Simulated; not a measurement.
# MnS, a composed functional: a self-consistent calculation at fixed positions

Program: an electronic-structure code (development build), plane waves with its own PAW datasets. The cell is a known structure type with other elements put in, then strained and with its atoms displaced. It was generated, and needn't be a real material.

## Input

Lengths are in Å, energies in eV and positions fractional. Keys for the starting density, mixing and convergence are left out.

```yaml
crystal:
  lattice:
    - [-0.073126, 2.791216, 2.540482]
    - [2.731543, -0.127224, 2.59458]
    - [2.701742, 2.815513, -0.097423]
  atoms:
    - { symbol: Mn, position: [0.000616, 0.973202, 0.024986] }
    - { symbol: S, position: [0.240353, 0.266141, 0.270762] }
kpoints:
  mp_grid: { grid: [4, 3, 3], shift: [0, 0, 0] }
magnetization:
  spin_polarized: false
scf:
  occupations: { method: fermi_dirac }
hamiltonian:
  pseudopotentials: { kind: paw }
  xc: { preset: r2scan0, exx: 0.233 }
basis:
  ecutwfc: 500
```

## Result

The hybrid ran on the mesh above. Its free energy and density were then corrected to a 6×6×6 mesh, by adding the change that an r2SCAN run showed between the two meshes.

- Free energy: -4806.4842 eV per cell, -2403.2421 eV per atom (its zero depends on the PAW datasets)
- Valence electrons: 21
- k-points at the start of the run: 19
- Spin: not polarised

Electrons near each atom are the smooth valence density's integral over a sphere (radii in Å: Mn 1.40, S 1.32). The spheres may overlap, only waves up to 11 Å⁻¹ are summed, and the values aren't ionic charges.

| Atom | Electrons |
|---|---|
| Mn 1 | 14.30 |
| S 2 | 5.46 |

Long-wave Fourier components of the smooth valence density, as its integral over the cell times exp(-iG·r), in electrons:

| h k l | d, Å | Re | Im |
|---|---|---|---|
| 0 1 0 | 3.240 | 10.3 | -1.23 |
| 0 0 1 | 3.201 | 10.2 | -4.58 |
| 1 0 0 | 3.158 | 10.8 | -2.90 |
| 1 1 1 | 3.050 | 10.9 | 2.73 |
| 1 0 1 | 2.862 | 7.56 | -1.42 |
| 0 1 1 | 2.752 | 7.68 | 0.57 |
| 1 1 0 | 2.613 | 7.43 | 1.60 |
| 1 -1 0 | 2.022 | 8.26 | -1.17 |
| 0 1 -1 | 1.986 | 7.79 | 2.41 |
| 1 1 2 | 1.948 | 7.90 | -1.29 |
| 1 0 -1 | 1.912 | 7.72 | 1.21 |
| 1 2 1 | 1.878 | 7.39 | 1.11 |
| 2 1 1 | 1.878 | 7.61 | -0.03 |
| 1 -1 1 | 1.748 | 6.17 | -2.37 |

This state isn't known to be the ground state.
